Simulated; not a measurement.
# Fe2Cr4S8, a composed functional: a self-consistent calculation at fixed positions

Program: an electronic-structure code (development build), plane waves with its own PAW datasets. The cell is strained, with displaced atoms. It was generated, and needn't be a real material.

## Input

Lengths are in Å, energies in eV and positions fractional. Keys for the starting density, mixing and convergence are left out.

```yaml
crystal:
  lattice:
    - [0.174849, 5.001815, 5.004253]
    - [5.155719, 0.123944, 5.055158]
    - [5.071461, 4.968463, 0.208201]
  atoms:
    - { symbol: Fe, position: [0.996625, 0.004468, 0.0138] }
    - { symbol: Fe, position: [0.238597, 0.237977, 0.267622] }
    - { symbol: Cr, position: [0.610662, 0.637913, 0.612137] }
    - { symbol: Cr, position: [0.153582, 0.638827, 0.609575] }
    - { symbol: Cr, position: [0.640523, 0.641062, 0.116489] }
    - { symbol: Cr, position: [0.609919, 0.139479, 0.634065] }
    - { symbol: S, position: [0.409424, 0.401125, 0.370616] }
    - { symbol: S, position: [0.373057, 0.895545, 0.866859] }
    - { symbol: S, position: [0.376564, 0.378375, 0.851998] }
    - { symbol: S, position: [0.874023, 0.428673, 0.862961] }
    - { symbol: S, position: [0.839904, 0.376767, 0.372434] }
    - { symbol: S, position: [0.834842, 0.874568, 0.898963] }
    - { symbol: S, position: [0.388106, 0.852418, 0.370585] }
    - { symbol: S, position: [0.858573, 0.853147, 0.398671] }
kpoints:
  mp_grid: { grid: [3, 3, 3], shift: [0.5, 0.5, 0.0] }
magnetization:
  spin_polarized: false
scf:
  occupations: { method: gaussian, width: 0.0156 }
  lower_state_search: "off"
hamiltonian:
  pseudopotentials: { kind: paw }
  xc: { exchange: r2scan, correlation: pbe }
basis:
  ecutwfc: 500
```

## Result

- Free energy: -29748.5674 eV per cell, -2124.8977 eV per atom (its zero depends on the PAW datasets)
- Energy extrapolated to zero smearing: -29748.5662 eV per cell
- Valence electrons: 136
- k-points at the start of the run: 14
- Spin: not polarised

Electrons near each atom are the smooth valence density's integral over a sphere (radii in Å: Fe 1.40, Cr 1.40, S 1.32). The spheres may overlap, only waves up to 11 Å⁻¹ are summed, and the values aren't ionic charges.

| Atom | Electrons |
|---|---|
| Fe 1 | 15.80 |
| Fe 2 | 15.56 |
| Cr 3 | 13.34 |
| Cr 4 | 13.51 |
| Cr 5 | 13.90 |
| Cr 6 | 13.57 |
| S 7 | 5.50 |
| S 8 | 5.51 |
| S 9 | 5.54 |
| S 10 | 5.42 |
| S 11 | 5.58 |
| S 12 | 5.55 |
| S 13 | 5.70 |
| S 14 | 5.51 |

Long-wave Fourier components of the smooth valence density, as its integral over the cell times exp(-iG·r), in electrons:

| h k l | d, Å | Re | Im |
|---|---|---|---|
| 1 1 1 | 5.919 | -11.4 | -3.87 |
| 0 1 0 | 5.724 | -2.48 | 6.55 |
| 1 0 0 | 5.651 | -7.31 | 3.87 |
| 0 0 1 | 5.597 | -5.75 | 1.75 |
| 0 1 1 | 5.021 | 4.07 | -1.14 |
| 1 0 1 | 4.921 | 5.93 | -0.27 |
| 1 1 0 | 4.919 | -0.14 | -2.56 |
| 1 2 1 | 3.608 | 25.0 | -0.11 |
| 1 1 2 | 3.544 | 24.7 | -4.64 |
| 2 1 1 | 3.534 | 25.9 | -0.31 |
| 1 -1 0 | 3.485 | 24.8 | 0.29 |
| 1 0 -1 | 3.426 | 24.3 | 8.54 |
| 0 1 -1 | 3.426 | 24.2 | 1.21 |
| 1 2 2 | 3.084 | 23.5 | -28.1 |

This state isn't known to be the ground state.
